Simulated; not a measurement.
# PbSr3Pt, r2SCAN: a self-consistent calculation at fixed positions

Program: an electronic-structure code (development build), plane waves with its own PAW datasets. The cell is a known structure type with other elements put in, then strained and with its atoms displaced. It was generated, and needn't be a real material.

## Input

Lengths are in Å, energies in eV and positions fractional. Keys for the starting density, mixing and convergence are left out.

```yaml
crystal:
  lattice:
    - [5.256876, 0.001702, -0.027598]
    - [0.001702, 5.36441, -0.020903]
    - [-0.027598, -0.020903, 5.330128]
  atoms:
    - { symbol: Pb, position: [0.490751, 0.482628, 0.508665] }
    - { symbol: Sr, position: [0.476022, 0.987513, 0.995471] }
    - { symbol: Sr, position: [0.994879, 0.501355, 0.993729] }
    - { symbol: Sr, position: [0.028629, 0.002489, 0.479818] }
    - { symbol: Pt, position: [0.999467, 0.009141, 0.005632] }
kpoints:
  mp_grid: { grid: [4, 4, 4], shift: [0.0, 0.5, 0.5] }
magnetization:
  spin_polarized: false
scf:
  occupations: { method: fermi_dirac }
  lower_state_search: "off"
hamiltonian:
  pseudopotentials: { kind: paw }
  xc: r2scan
basis:
  ecutwfc: 500
```

## Result

- Free energy: -35124.5530 eV per cell, -7024.9106 eV per atom (its zero depends on the PAW datasets)
- Energy extrapolated to zero smearing: -35124.5307 eV per cell
- Valence electrons: 62
- k-points at the start of the run: 32
- Spin: not polarised

Electrons near each atom are the smooth valence density's integral over a sphere (radii in Å: Pb 1.40, Sr 1.40, Pt 1.40). The spheres may overlap, only waves up to 11 Å⁻¹ are summed, and the values aren't ionic charges.

| Atom | Electrons |
|---|---|
| Pb 1 | 12.09 |
| Sr 2 | 8.28 |
| Sr 3 | 8.21 |
| Sr 4 | 8.25 |
| Pt 5 | 17.50 |

Long-wave Fourier components of the smooth valence density, as its integral over the cell times exp(-iG·r), in electrons:

| h k l | d, Å | Re | Im |
|---|---|---|---|
| 0 1 0 | 5.364 | 11.4 | -1.60 |
| 0 0 1 | 5.330 | 11.4 | -0.36 |
| 1 0 0 | 5.257 | 11.2 | -2.80 |
| 0 1 -1 | 3.796 | 16.6 | 2.63 |
| 0 1 1 | 3.766 | 16.5 | -0.92 |
| 1 0 -1 | 3.762 | 16.8 | 2.54 |
| 1 1 0 | 3.756 | 16.5 | -1.74 |
| 1 -1 0 | 3.753 | 16.5 | -1.29 |
| 1 0 1 | 3.723 | 16.5 | -0.72 |
| 1 1 -1 | 3.089 | -10.2 | -1.27 |
| 1 -1 -1 | 3.072 | -10.5 | 2.18 |
| 1 -1 1 | 3.066 | -10.6 | 0.37 |
| 1 1 1 | 3.051 | -10.4 | -3.04 |
| 0 2 0 | 2.682 | 28.1 | 0.73 |

This state isn't known to be the ground state.
